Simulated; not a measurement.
# Cd4Au4S4, a composed functional: a self-consistent calculation at fixed positions

Program: an electronic-structure code (development build), plane waves with its own PAW datasets. The cell is a known structure type with other elements put in, then strained and with its atoms displaced. It was generated, and needn't be a real material.

## Input

Lengths are in Å, energies in eV and positions fractional. Keys for the starting density, mixing and convergence are left out.

```yaml
crystal:
  lattice:
    - [7.348478, -0.089668, 0.062253]
    - [-0.05287, 4.29169, -0.063404]
    - [0.072084, -0.124516, 8.351762]
  atoms:
    - { symbol: Cd, position: [0.121898, 0.197429, 0.061764] }
    - { symbol: Cd, position: [0.396611, 0.779241, 0.57596] }
    - { symbol: Cd, position: [0.592798, 0.231228, 0.417805] }
    - { symbol: Cd, position: [0.858919, 0.719213, 0.912351] }
    - { symbol: Au, position: [0.300798, 0.2693, 0.368043] }
    - { symbol: Au, position: [0.257873, 0.775032, 0.871152] }
    - { symbol: Au, position: [0.745442, 0.228274, 0.131416] }
    - { symbol: Au, position: [0.772726, 0.771499, 0.651191] }
    - { symbol: S, position: [0.032326, 0.28596, 0.706508] }
    - { symbol: S, position: [0.467659, 0.696777, 0.197172] }
    - { symbol: S, position: [0.548353, 0.217499, 0.827598] }
    - { symbol: S, position: [0.948476, 0.764331, 0.317278] }
kpoints:
  mp_grid: { grid: [3, 4, 2], shift: [0.0, 0.0, 0.5] }
magnetization:
  spin_polarized: false
scf:
  occupations: { method: fermi_dirac }
  lower_state_search: "off"
hamiltonian:
  pseudopotentials: { kind: paw }
  xc: { exchange: { slater: 0.16, b88: 0.84 }, correlation: pbesol }
basis:
  ecutwfc: 420
```

## Result

- Free energy: -89145.6246 eV per cell, -7428.8021 eV per atom (its zero depends on the PAW datasets)
- Energy extrapolated to zero smearing: -89145.5370 eV per cell
- Valence electrons: 180
- k-points at the start of the run: 12
- Spin: not polarised

Electrons near each atom are the smooth valence density's integral over a sphere (radii in Å: Cd 1.40, Au 1.40, S 1.32). The spheres may overlap, only waves up to 11 Å⁻¹ are summed, and the values aren't ionic charges.

| Atom | Electrons |
|---|---|
| Cd 1 | 18.69 |
| Cd 2 | 18.75 |
| Cd 3 | 19.11 |
| Cd 4 | 18.89 |
| Au 5 | 18.02 |
| Au 6 | 17.76 |
| Au 7 | 17.72 |
| Au 8 | 17.85 |
| S 9 | 5.00 |
| S 10 | 5.05 |
| S 11 | 4.98 |
| S 12 | 4.92 |

Long-wave Fourier components of the smooth valence density, as its integral over the cell times exp(-iG·r), in electrons:

| h k l | d, Å | Re | Im |
|---|---|---|---|
| 0 0 1 | 8.348 | 2.94 | 3.17 |
| 1 0 0 | 7.346 | -9.48 | 2.32 |
| 1 0 1 | 5.561 | 37.9 | 10.3 |
| 1 0 -1 | 5.470 | 43.2 | -5.73 |
| 0 1 0 | 4.289 | 10.5 | 0.32 |
| 0 0 2 | 4.174 | 16.9 | 6.23 |
| 0 1 -1 | 3.862 | 57.6 | -0.95 |
| 0 1 1 | 3.770 | -55.1 | 0.26 |
| 1 -1 0 | 3.744 | 2.17 | -8.30 |
| 2 0 0 | 3.673 | -31.5 | 13.1 |
| 1 1 0 | 3.666 | -4.89 | 3.06 |
| 1 0 2 | 3.655 | 15.8 | -13.5 |
| 1 0 -2 | 3.604 | -19.8 | -0.73 |
| 1 -1 1 | 3.460 | 0.98 | -2.55 |

This state isn't known to be the ground state.
